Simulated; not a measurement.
# Pb4Mg4Cs2, r2SCAN: a self-consistent calculation at fixed positions

Program: an electronic-structure code (development build), plane waves with its own PAW datasets. The cell is a known structure type with other elements put in, then strained and with its atoms displaced. It was generated, and needn't be a real material.

## Input

Lengths are in Å, energies in eV and positions fractional. Keys for the starting density, mixing and convergence are left out.

```yaml
crystal:
  lattice:
    - [4.767727, 0.009025, 0.076684]
    - [0.009025, 5.033823, 0.072031]
    - [0.18573, 0.174458, 12.572984]
  atoms:
    - { symbol: Pb, position: [0.005768, 0.520228, 0.86688] }
    - { symbol: Pb, position: [0.478221, 0.002904, 0.135065] }
    - { symbol: Mg, position: [0.970179, 0.982142, 0.995388] }
    - { symbol: Mg, position: [0.47982, 0.512454, 0.993232] }
    - { symbol: Mg, position: [0.982458, 0.496311, 0.63507] }
    - { symbol: Mg, position: [0.480949, 0.008419, 0.35995] }
    - { symbol: Cs, position: [0.006597, 0.489371, 0.263727] }
    - { symbol: Cs, position: [0.498396, 0.009238, 0.740443] }
    - { symbol: Pb, position: [0.013708, 0.987919, 0.500449] }
    - { symbol: Pb, position: [0.50651, 0.508533, 0.491456] }
kpoints:
  mp_grid: { grid: [4, 4, 2], shift: [0.5, 0.0, 0.0] }
magnetization:
  spin_polarized: false
scf:
  occupations: { method: cold, width: 0.1629 }
  lower_state_search: "off"
hamiltonian:
  pseudopotentials: { kind: paw }
  xc: r2scan
basis:
  ecutwfc: 500
```

## Result

- Free energy: -66761.9954 eV per cell, -6676.1995 eV per atom (its zero depends on the PAW datasets)
- Energy extrapolated to zero smearing: -66761.9919 eV per cell
- Valence electrons: 114
- k-points at the start of the run: 16
- Spin: not polarised

Electrons near each atom are the smooth valence density's integral over a sphere (radii in Å: Pb 1.40, Mg 1.40, Cs 1.40). The spheres may overlap, only waves up to 11 Å⁻¹ are summed, and the values aren't ionic charges.

| Atom | Electrons |
|---|---|
| Pb 1 | 12.21 |
| Pb 2 | 12.17 |
| Mg 3 | 8.85 |
| Mg 4 | 8.86 |
| Mg 5 | 8.89 |
| Mg 6 | 8.94 |
| Cs 7 | 6.74 |
| Cs 8 | 6.72 |
| Pb 9 | 12.13 |
| Pb 10 | 12.12 |

Long-wave Fourier components of the smooth valence density, as its integral over the cell times exp(-iG·r), in electrons:

| h k l | d, Å | Re | Im |
|---|---|---|---|
| 0 0 1 | 12.565 | -3.34 | -0.28 |
| 0 0 2 | 6.282 | 22.8 | 2.80 |
| 0 1 0 | 5.032 | 0.02 | 2.87 |
| 1 0 0 | 4.766 | -0.01 | -2.21 |
| 0 1 1 | 4.718 | -1.16 | -15.7 |
| 0 1 -1 | 4.627 | 1.67 | 18.5 |
| 1 0 1 | 4.502 | -2.60 | 17.7 |
| 1 0 -1 | 4.411 | 2.12 | -18.0 |
| 0 0 3 | 4.188 | -4.11 | 1.10 |
| 0 1 2 | 3.983 | -2.03 | -2.85 |
| 0 1 -2 | 3.875 | 0.55 | 9.14 |
| 1 0 2 | 3.855 | 1.55 | 3.87 |
| 1 0 -2 | 3.742 | -0.15 | -2.53 |
| 1 1 0 | 3.466 | -7.79 | 0.63 |

This state isn't known to be the ground state.
